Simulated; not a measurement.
# Cl7Zn2Cs3, a composed functional: a self-consistent calculation at fixed positions

Program: an electronic-structure code (development build), plane waves with its own PAW datasets. The cell is a known structure type with other elements put in, at an estimated volume, with no exact symmetry. It was generated, and needn't be a real material.

## Input

Lengths are in Å, energies in eV and positions fractional. Keys for the starting density, mixing and convergence are left out.

```yaml
crystal:
  lattice:
    - [-0.00292224, 4.85068443, -0.00252276]
    - [4.83300017, -0.00292224, -0.0164848]
    - [2.45796626, 2.43044965, -12.73819376]
  atoms:
    - { symbol: Cl, position: [0.492913, 0.505961, 0.993931] }
    - { symbol: Cl, position: [0.596329, 0.084243, 0.803525] }
    - { symbol: Cl, position: [0.130935, 0.622824, 0.806382] }
    - { symbol: Cl, position: [0.399259, 0.921622, 0.196963] }
    - { symbol: Cl, position: [0.912941, 0.398322, 0.198198] }
    - { symbol: Zn, position: [0.427342, 0.376723, 0.186694] }
    - { symbol: Zn, position: [0.578869, 0.594396, 0.801218] }
    - { symbol: Cs, position: [0.198106, 0.192198, 0.618838] }
    - { symbol: Cs, position: [0.822635, 0.817542, 0.390112] }
    - { symbol: Cl, position: [0.316181, 0.313414, 0.381499] }
    - { symbol: Cl, position: [0.686332, 0.679217, 0.61848] }
    - { symbol: Cs, position: [0.012158, 0.997886, 0.000759] }
kpoints:
  mp_grid: { grid: [4, 4, 2], shift: [0.0, 0.0, 0.0] }
magnetization:
  spin_polarized: false
scf:
  occupations: { method: gaussian, width: 0.134 }
  lower_state_search: "off"
hamiltonian:
  pseudopotentials: { kind: paw }
  xc: { exchange: rpbe, correlation: pbe }
basis:
  ecutwfc: 420
```

## Result

- Free energy: -31288.6801 eV per cell, -2607.3900 eV per atom (its zero depends on the PAW datasets)
- Energy extrapolated to zero smearing: -31288.6801 eV per cell
- Valence electrons: 100
- k-points at the start of the run: 20
- Spin: not polarised

Electrons near each atom are the smooth valence density's integral over a sphere (radii in Å: Cl 1.28, Zn 1.40, Cs 1.40). The spheres may overlap, only waves up to 11 Å⁻¹ are summed, and the values aren't ionic charges.

| Atom | Electrons |
|---|---|
| Cl 1 | 6.30 |
| Cl 2 | 6.32 |
| Cl 3 | 6.36 |
| Cl 4 | 6.34 |
| Cl 5 | 6.31 |
| Zn 6 | 11.28 |
| Zn 7 | 11.41 |
| Cs 8 | 6.75 |
| Cs 9 | 6.75 |
| Cl 10 | 6.29 |
| Cl 11 | 6.33 |
| Cs 12 | 6.74 |

Long-wave Fourier components of the smooth valence density, as its integral over the cell times exp(-iG·r), in electrons:

| h k l | d, Å | Re | Im |
|---|---|---|---|
| 0 0 1 | 12.729 | 9.77 | 0.80 |
| 0 0 2 | 6.364 | -19.5 | -0.59 |
| 1 0 1 | 4.766 | -14.3 | -3.00 |
| 1 0 0 | 4.764 | -18.2 | -1.86 |
| 0 1 1 | 4.754 | -18.1 | -1.88 |
| 0 1 0 | 4.742 | -14.2 | -1.04 |
| 0 0 3 | 4.243 | -12.1 | -1.55 |
| 1 0 2 | 4.213 | 8.19 | 0.69 |
| 0 1 2 | 4.212 | 1.39 | 1.21 |
| 1 0 -1 | 4.209 | 1.90 | 0.23 |
| 0 1 -1 | 4.187 | 8.30 | 0.89 |
| 0 1 3 | 3.517 | 16.1 | 1.48 |
| 1 0 3 | 3.514 | 17.1 | 1.22 |
| 1 0 -2 | 3.510 | 16.5 | -0.70 |

This state isn't known to be the ground state.
